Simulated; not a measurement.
# Sn2Zr6, a composed functional: a self-consistent calculation at fixed positions

Program: an electronic-structure code (development build), plane waves with its own PAW datasets. The cell is a known structure type with other elements put in, at an estimated volume, with no exact symmetry. It was generated, and needn't be a real material.

## Input

Lengths are in Å, energies in eV and positions fractional. Keys for the starting density, mixing and convergence are left out.

```yaml
crystal:
  lattice:
    - [5.65433352, 0.00147751, 0.00277084]
    - [0.00147751, 5.65080782, -0.00060892]
    - [0.00277084, -0.00060892, 5.65680745]
  atoms:
    - { symbol: Sn, position: [0.976629, 0.963722, 0.026305] }
    - { symbol: Sn, position: [0.51043, 0.477342, 0.529286] }
    - { symbol: Zr, position: [0.269315, 0.022774, 0.503394] }
    - { symbol: Zr, position: [0.48801, 0.765273, 0.004613] }
    - { symbol: Zr, position: [0.74396, 0.02107, 0.433295] }
    - { symbol: Zr, position: [0.51211, 0.261801, 0.992744] }
    - { symbol: Zr, position: [0.008491, 0.487431, 0.739324] }
    - { symbol: Zr, position: [0.983326, 0.529375, 0.236925] }
kpoints:
  mp_grid: { grid: [3, 3, 3], shift: [0.5, 0.5, 0.5] }
magnetization:
  spin_polarized: false
scf:
  occupations: { method: fermi_dirac }
  lower_state_search: "off"
hamiltonian:
  pseudopotentials: { kind: paw }
  xc: { exchange: rpw86, correlation: pbe }
basis:
  ecutwfc: 420
```

## Result

- Free energy: -37486.2424 eV per cell, -4685.7803 eV per atom (its zero depends on the PAW datasets)
- Energy extrapolated to zero smearing: -37486.0611 eV per cell
- Valence electrons: 100
- k-points at the start of the run: 14
- Spin: not polarised

Electrons near each atom are the smooth valence density's integral over a sphere (radii in Å: Sn 1.40, Zr 1.40). The spheres may overlap, only waves up to 11 Å⁻¹ are summed, and the values aren't ionic charges.

| Atom | Electrons |
|---|---|
| Sn 1 | 12.53 |
| Sn 2 | 12.47 |
| Zr 3 | 10.10 |
| Zr 4 | 10.13 |
| Zr 5 | 10.24 |
| Zr 6 | 10.14 |
| Zr 7 | 10.09 |
| Zr 8 | 10.16 |

Long-wave Fourier components of the smooth valence density, as its integral over the cell times exp(-iG·r), in electrons:

| h k l | d, Å | Re | Im |
|---|---|---|---|
| 0 0 1 | 5.657 | 1.02 | -3.36 |
| 1 0 0 | 5.654 | -1.64 | 3.10 |
| 0 1 0 | 5.651 | 0.05 | -0.67 |
| 1 0 1 | 4.001 | 10.1 | -1.97 |
| 0 1 -1 | 3.998 | 1.73 | 12.6 |
| 1 1 0 | 3.998 | 3.40 | 5.11 |
| 0 1 1 | 3.997 | 7.53 | -0.74 |
| 1 0 -1 | 3.997 | 0.65 | 5.03 |
| 1 -1 0 | 3.996 | 2.04 | -4.35 |
| 1 1 1 | 3.266 | 4.72 | 2.87 |
| 1 -1 1 | 3.265 | 0.58 | 1.84 |
| 1 1 -1 | 3.264 | -2.07 | 2.84 |
| 1 -1 -1 | 3.263 | -0.92 | 0.98 |
| 0 0 2 | 2.828 | 24.0 | -2.84 |

This state isn't known to be the ground state.
